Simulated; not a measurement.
# CrHoC2, RPBE: a self-consistent calculation at fixed positions

Program: an electronic-structure code (development build), plane waves with its own PAW datasets. The cell is a known structure type with other elements put in, at an estimated volume. It was generated, and needn't be a real material.

## Input

Lengths are in Å, energies in eV and positions fractional. Keys for the starting density, mixing and convergence are left out.

```yaml
crystal:
  lattice:
    - [-3.52031735, 0.0, 0.0]
    - [0.0, -2.23684782, 2.99875148]
    - [0.0, 2.23684782, 2.99875148]
  atoms:
    - { symbol: Cr, position: [0.5, 0.612, 0.612] }
    - { symbol: Ho, position: [0.0, 0.0, 0.0] }
    - { symbol: C, position: [0.5, 0.149, 0.455] }
    - { symbol: C, position: [0.5, 0.455, 0.149] }
kpoints:
  mp_grid: { grid: [5, 5, 5], shift: [0.0, 0.0, 0.0] }
magnetization:
  spin_polarized: false
scf:
  occupations: { method: fermi_dirac }
  lower_state_search: "off"
hamiltonian:
  pseudopotentials: { kind: paw }
  xc: rpbe
basis:
  ecutwfc: 420
```

## Result

- Free energy: -15215.1413 eV per cell, -3803.7853 eV per atom (its zero depends on the PAW datasets)
- Energy extrapolated to zero smearing: -15214.8222 eV per cell
- Valence electrons: 43
- k-points at the start of the run: 27
- Spin: not polarised

Electrons near each atom are the smooth valence density's integral over a sphere (radii in Å: Cr 1.40, Ho 1.40, C 1.06). The spheres may overlap, only waves up to 11 Å⁻¹ are summed, and the values aren't ionic charges.

| Atom | Electrons |
|---|---|
| Cr 1 | 14.40 |
| Ho 2 | 19.15 |
| C 3 | 4.37 |
| C 4 | 4.37 |

Long-wave Fourier components of the smooth valence density, as its integral over the cell times exp(-iG·r), in electrons:

| h k l | d, Å | Re | Im |
|---|---|---|---|
| 0 0 1 | 3.586 | 6.20 | 3.84 |
| 0 1 0 | 3.586 | 6.20 | 3.84 |
| 1 0 0 | 3.520 | -0.79 | 0.00 |
| 0 1 1 | 2.999 | 11.3 | -6.48 |
| 1 0 1 | 2.512 | 18.8 | -3.25 |
| 1 0 -1 | 2.512 | 18.8 | 3.25 |
| 1 1 0 | 2.512 | 18.8 | -3.25 |
| 1 -1 0 | 2.512 | 18.8 | 3.25 |
| 1 1 1 | 2.283 | 12.2 | 5.46 |
| 1 -1 -1 | 2.283 | 12.2 | -5.46 |
| 0 1 -1 | 2.237 | 16.7 | 0.00 |
| 1 1 -1 | 1.888 | 3.42 | 0.00 |
| 1 -1 1 | 1.888 | 3.42 | 0.00 |
| 0 1 2 | 1.825 | 12.3 | 5.65 |

This state isn't known to be the ground state.
